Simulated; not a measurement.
# Si3BiO6, BLYP: a self-consistent calculation at fixed positions

Program: an electronic-structure code (development build), plane waves with its own PAW datasets. The cell is a known structure type with other elements put in, at an estimated volume. It was generated, and needn't be a real material.

## Input

Lengths are in Å, energies in eV and positions fractional. Keys for the starting density, mixing and convergence are left out.

```yaml
crystal:
  lattice:
    - [3.891342, 2.730392, 0.0]
    - [3.891342, -2.730392, 0.0]
    - [1.916492, 0.0, -6.854855]
  atoms:
    - { symbol: Si, position: [0.709, 0.291, 0.5] }
    - { symbol: Si, position: [0.308, 0.196, 0.306] }
    - { symbol: Si, position: [0.804, 0.692, 0.694] }
    - { symbol: Bi, position: [0.0, 0.0, 0.0] }
    - { symbol: O, position: [0.395, 0.313, 0.451] }
    - { symbol: O, position: [0.687, 0.605, 0.549] }
    - { symbol: O, position: [0.498, 0.086, 0.124] }
    - { symbol: O, position: [0.914, 0.502, 0.876] }
    - { symbol: O, position: [0.793, 0.023, 0.684] }
    - { symbol: O, position: [0.977, 0.207, 0.316] }
kpoints:
  mp_grid: { grid: [4, 4, 3], shift: [0.0, 0.0, 0.5] }
magnetization:
  spin_polarized: false
scf:
  occupations: { method: methfessel_paxton, width: 0.1071 }
  lower_state_search: "off"
hamiltonian:
  pseudopotentials: { kind: paw }
  xc: blyp
basis:
  ecutwfc: 420
```

## Result

- Free energy: -17758.4584 eV per cell, -1775.8458 eV per atom (its zero depends on the PAW datasets)
- Energy extrapolated to zero smearing: -17758.4574 eV per cell
- Valence electrons: 63
- k-points at the start of the run: 17
- Spin: not polarised

Electrons near each atom are the smooth valence density's integral over a sphere (radii in Å: Si 1.40, Bi 1.40, O 0.95). The spheres may overlap, only waves up to 11 Å⁻¹ are summed, and the values aren't ionic charges.

| Atom | Electrons |
|---|---|
| Si 1 | 7.74 |
| Si 2 | 8.05 |
| Si 3 | 8.05 |
| Bi 4 | 12.70 |
| O 5 | 6.14 |
| O 6 | 6.14 |
| O 7 | 5.88 |
| O 8 | 5.88 |
| O 9 | 6.05 |
| O 10 | 6.05 |

Long-wave Fourier components of the smooth valence density, as its integral over the cell times exp(-iG·r), in electrons:

| h k l | d, Å | Re | Im |
|---|---|---|---|
| 0 0 1 | 6.855 | 0.79 | 0.00 |
| 0 1 0 | 4.414 | 9.84 | -11.9 |
| 1 0 0 | 4.414 | 9.84 | 11.9 |
| 0 1 1 | 4.012 | 1.92 | -1.46 |
| 1 0 1 | 4.012 | 1.92 | 1.46 |
| 1 1 0 | 3.748 | 0.72 | 0.00 |
| 1 1 1 | 3.739 | 2.11 | 0.00 |
| 0 1 -1 | 3.469 | 21.8 | 7.82 |
| 1 0 -1 | 3.469 | 21.8 | -7.82 |
| 0 0 2 | 3.427 | 9.46 | 0.00 |
| 1 1 -1 | 2.969 | 4.28 | 0.00 |
| 1 1 2 | 2.957 | 11.2 | 0.00 |
| 0 1 2 | 2.942 | 4.73 | -7.98 |
| 1 0 2 | 2.942 | 4.73 | 7.98 |

This state isn't known to be the ground state.
